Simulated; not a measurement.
# Se6Al4Ir, r2SCAN with spin-orbit coupling: a self-consistent calculation at fixed positions

Program: an electronic-structure code (development build), plane waves with its own PAW datasets. The cell is a crystal's, with a point defect. It was generated, and needn't be a real material.

## Input

Lengths are in Å, energies in eV and positions fractional. Keys for the starting density, mixing and convergence are left out.

```yaml
crystal:
  lattice:
    - [0.002007, 6.68771, -0.002955]
    - [5.804593, -3.342114, 0.003769]
    - [3.756286, 0.003879, -6.222712]
  atoms:
    - { symbol: Se, position: [0.77114, 0.361409, 0.958108] }
    - { symbol: Se, position: [0.617458, 0.363103, 0.475986] }
    - { symbol: Se, position: [0.087425, 0.974214, 0.994895] }
    - { symbol: Se, position: [0.951783, 0.031049, 0.456231] }
    - { symbol: Se, position: [0.391615, 0.630269, 0.99805] }
    - { symbol: Se, position: [0.248169, 0.67086, 0.500733] }
    - { symbol: Al, position: [0.4381, 0.097463, 0.849961] }
    - { symbol: Al, position: [0.599916, 0.076224, 0.344131] }
    - { symbol: Al, position: [0.130606, 0.43878, 0.888922] }
    - { symbol: Al, position: [0.303367, 0.407501, 0.382512] }
    - { symbol: Ir, position: [0.444609, 0.419105, 0.821858] }
kpoints:
  mp_grid: { grid: [3, 4, 3], shift: [0.0, 0.5, 0.5] }
magnetization:
  noncollinear: true
  spin_orbit: true
scf:
  occupations: { method: gaussian, width: 0.1603 }
hamiltonian:
  pseudopotentials: { kind: paw_fr }
  xc: r2scan
basis:
  ecutwfc: 500
```

## Result

- Free energy: -46935.2674 eV per cell, -4266.8425 eV per atom (its zero depends on the PAW datasets)
- Energy extrapolated to zero smearing: -46935.2259 eV per cell
- Valence electrons: 125
- k-points at the start of the run: 18
- Spin: spinor wavefunctions, with every site's spin moment under 0.01 μB

Electrons near each atom are the smooth valence density's integral over a sphere (radii in Å: Se 1.40, Al 1.40, Ir 1.40). The spheres may overlap, only waves up to 11 Å⁻¹ are summed, and the values aren't ionic charges.

| Atom | Electrons |
|---|---|
| Se 1 | 15.43 |
| Se 2 | 15.26 |
| Se 3 | 15.30 |
| Se 4 | 15.14 |
| Se 5 | 15.57 |
| Se 6 | 15.29 |
| Al 7 | 3.34 |
| Al 8 | 2.21 |
| Al 9 | 3.31 |
| Al 10 | 2.40 |
| Ir 11 | 16.58 |

Long-wave Fourier components of the smooth valence density, as its integral over the cell times exp(-iG·r), in electrons:

| h k l | d, Å | Re | Im |
|---|---|---|---|
| 0 0 1 | 6.224 | 6.85 | 11.7 |
| 1 0 0 | 5.549 | -9.62 | -10.3 |
| 1 -1 0 | 5.549 | 11.9 | -4.38 |
| 0 1 1 | 5.514 | -1.22 | -15.9 |
| 0 1 0 | 4.971 | -18.7 | -9.16 |
| 1 0 1 | 4.906 | -0.08 | -17.1 |
| 1 -1 -1 | 4.901 | 1.45 | -8.85 |
| 1 -1 1 | 3.653 | 9.24 | 2.52 |
| 1 0 -1 | 3.651 | -7.96 | 6.77 |
| 0 1 2 | 3.605 | 13.8 | -1.16 |
| 1 1 1 | 3.350 | -4.59 | -15.8 |
| 1 -2 -1 | 3.349 | -3.00 | -32.5 |
| 2 -1 0 | 3.344 | 26.9 | -5.93 |
| 0 1 -1 | 3.168 | -10.7 | 12.0 |

A later search on this cell and these settings reached a lower state, so the state above isn't the ground state.
